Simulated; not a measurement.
# HoSe2Rb, a composed functional: a self-consistent calculation at fixed positions

Program: an electronic-structure code (development build), plane waves with its own PAW datasets. The cell is a known structure type with other elements put in, at an estimated volume. It was generated, and needn't be a real material.

## Input

Lengths are in Å, energies in eV and positions fractional. Keys for the starting density, mixing and convergence are left out.

```yaml
crystal:
  lattice:
    - [4.357782, 0.0, 0.0]
    - [-2.178891, 3.773955, 0.0]
    - [-2.178891, 1.257985, 7.753252]
  atoms:
    - { symbol: Ho, position: [0.5, 0.5, 0.5] }
    - { symbol: Se, position: [0.2337, 0.7663, 0.7011] }
    - { symbol: Se, position: [0.7663, 0.2337, 0.2989] }
    - { symbol: Rb, position: [0.0, 0.0, 0.0] }
kpoints:
  mp_grid: { grid: [5, 5, 3], shift: [0.5, 0.5, 0.5] }
magnetization:
  spin_polarized: false
scf:
  occupations: { method: fermi_dirac }
  lower_state_search: standard
hamiltonian:
  pseudopotentials: { kind: paw }
  xc: { exchange: r2scan, correlation: pbesol }
basis:
  ecutwfc: 500
```

## Result

- Free energy: -25599.8411 eV per cell, -6399.9603 eV per atom (its zero depends on the PAW datasets)
- Energy extrapolated to zero smearing: -25599.6632 eV per cell
- Valence electrons: 62
- k-points at the start of the run: 24
- Spin: not polarised

Electrons near each atom are the smooth valence density's integral over a sphere (radii in Å: Ho 1.40, Se 1.40, Rb 1.40). The spheres may overlap, only waves up to 11 Å⁻¹ are summed, and the values aren't ionic charges.

| Atom | Electrons |
|---|---|
| Ho 1 | 18.66 |
| Se 2 | 15.11 |
| Se 3 | 15.11 |
| Rb 4 | 7.47 |

Long-wave Fourier components of the smooth valence density, as its integral over the cell times exp(-iG·r), in electrons:

| h k l | d, Å | Re | Im |
|---|---|---|---|
| 0 0 1 | 7.753 | -20.6 | 0.00 |
| 0 0 2 | 3.877 | 0.28 | 0.00 |
| 1 0 0 | 3.725 | -7.40 | 0.00 |
| 1 -1 -1 | 3.725 | -7.38 | 0.00 |
| 0 1 0 | 3.725 | -7.40 | 0.00 |
| 0 1 1 | 3.590 | -3.83 | 0.00 |
| 1 0 -1 | 3.590 | -3.83 | 0.00 |
| 1 -1 0 | 3.590 | -3.81 | 0.00 |
| 1 -1 -2 | 3.166 | 39.2 | 0.00 |
| 0 1 -1 | 3.166 | 39.2 | 0.00 |
| 1 0 1 | 3.166 | 39.2 | 0.00 |
| 1 0 -2 | 2.931 | 1.35 | 0.00 |
| 1 -1 1 | 2.931 | 1.35 | 0.00 |
| 0 1 2 | 2.931 | 1.35 | 0.00 |

This state isn't known to be the ground state.
